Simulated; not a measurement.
# Au3Y3In3, r2SCAN: a self-consistent calculation at fixed positions

Program: an electronic-structure code (development build), plane waves with its own PAW datasets. The cell is a known structure type with other elements put in, at an estimated volume, with no exact symmetry. It was generated, and needn't be a real material.

## Input

Lengths are in Å, energies in eV and positions fractional. Keys for the starting density, mixing and convergence are left out.

```yaml
crystal:
  lattice:
    - [3.77737661, 6.56924609, 0.26396211]
    - [-4.14296086, 6.78031566, 0.12559857]
    - [0.0702885, 0.1142551, 4.07605246]
  atoms:
    - { symbol: Au, position: [0.317028, 0.339037, 0.014147] }
    - { symbol: Au, position: [0.678358, 0.600265, 0.049487] }
    - { symbol: "Y", position: [0.560645, 0.38564, 0.589131] }
    - { symbol: "Y", position: [0.39988, 0.989397, 0.499545] }
    - { symbol: "Y", position: [0.978591, 0.585943, 0.447701] }
    - { symbol: Au, position: [0.979921, 0.003557, 0.523564] }
    - { symbol: In, position: [0.254886, 0.746069, 0.020052] }
    - { symbol: In, position: [0.711452, 0.061445, 0.998276] }
    - { symbol: In, position: [0.943843, 0.242454, 0.940614] }
kpoints:
  mp_grid: { grid: [3, 3, 5], shift: [0.5, 0.5, 0.5] }
magnetization:
  spin_polarized: false
scf:
  occupations: { method: fermi_dirac }
  lower_state_search: "off"
hamiltonian:
  pseudopotentials: { kind: paw }
  xc: r2scan
basis:
  ecutwfc: 500
```

## Result

- Free energy: -67910.0240 eV per cell, -7545.5582 eV per atom (its zero depends on the PAW datasets)
- Energy extrapolated to zero smearing: -67909.9495 eV per cell
- Valence electrons: 129
- k-points at the start of the run: 23
- Spin: not polarised

Electrons near each atom are the smooth valence density's integral over a sphere (radii in Å: Au 1.40, Y 1.40, In 1.40). The spheres may overlap, only waves up to 11 Å⁻¹ are summed, and the values aren't ionic charges.

| Atom | Electrons |
|---|---|
| Au 1 | 18.02 |
| Au 2 | 17.99 |
| Y 3 | 8.99 |
| Y 4 | 8.69 |
| Y 5 | 8.74 |
| Au 6 | 18.08 |
| In 7 | 11.51 |
| In 8 | 11.72 |
| In 9 | 11.73 |

Long-wave Fourier components of the smooth valence density, as its integral over the cell times exp(-iG·r), in electrons:

| h k l | d, Å | Re | Im |
|---|---|---|---|
| 0 1 0 | 6.971 | -0.61 | -9.93 |
| 1 1 0 | 6.659 | 15.2 | 0.65 |
| 1 0 0 | 6.640 | 3.32 | 4.84 |
| 0 0 1 | 4.069 | 22.1 | 0.22 |
| 1 2 0 | 3.966 | 30.8 | 8.61 |
| 1 -1 0 | 3.954 | 15.4 | 0.29 |
| 2 1 0 | 3.783 | 26.3 | 1.03 |
| 1 0 1 | 3.567 | -15.7 | 3.31 |
| 1 1 1 | 3.566 | -5.57 | 6.74 |
| 0 1 -1 | 3.517 | -28.4 | -11.4 |
| 0 1 1 | 3.511 | -10.6 | -0.74 |
| 0 2 0 | 3.486 | 10.1 | -6.93 |
| 1 1 -1 | 3.385 | -4.01 | -9.92 |
| 1 0 -1 | 3.380 | -13.6 | -1.04 |

This state isn't known to be the ground state.
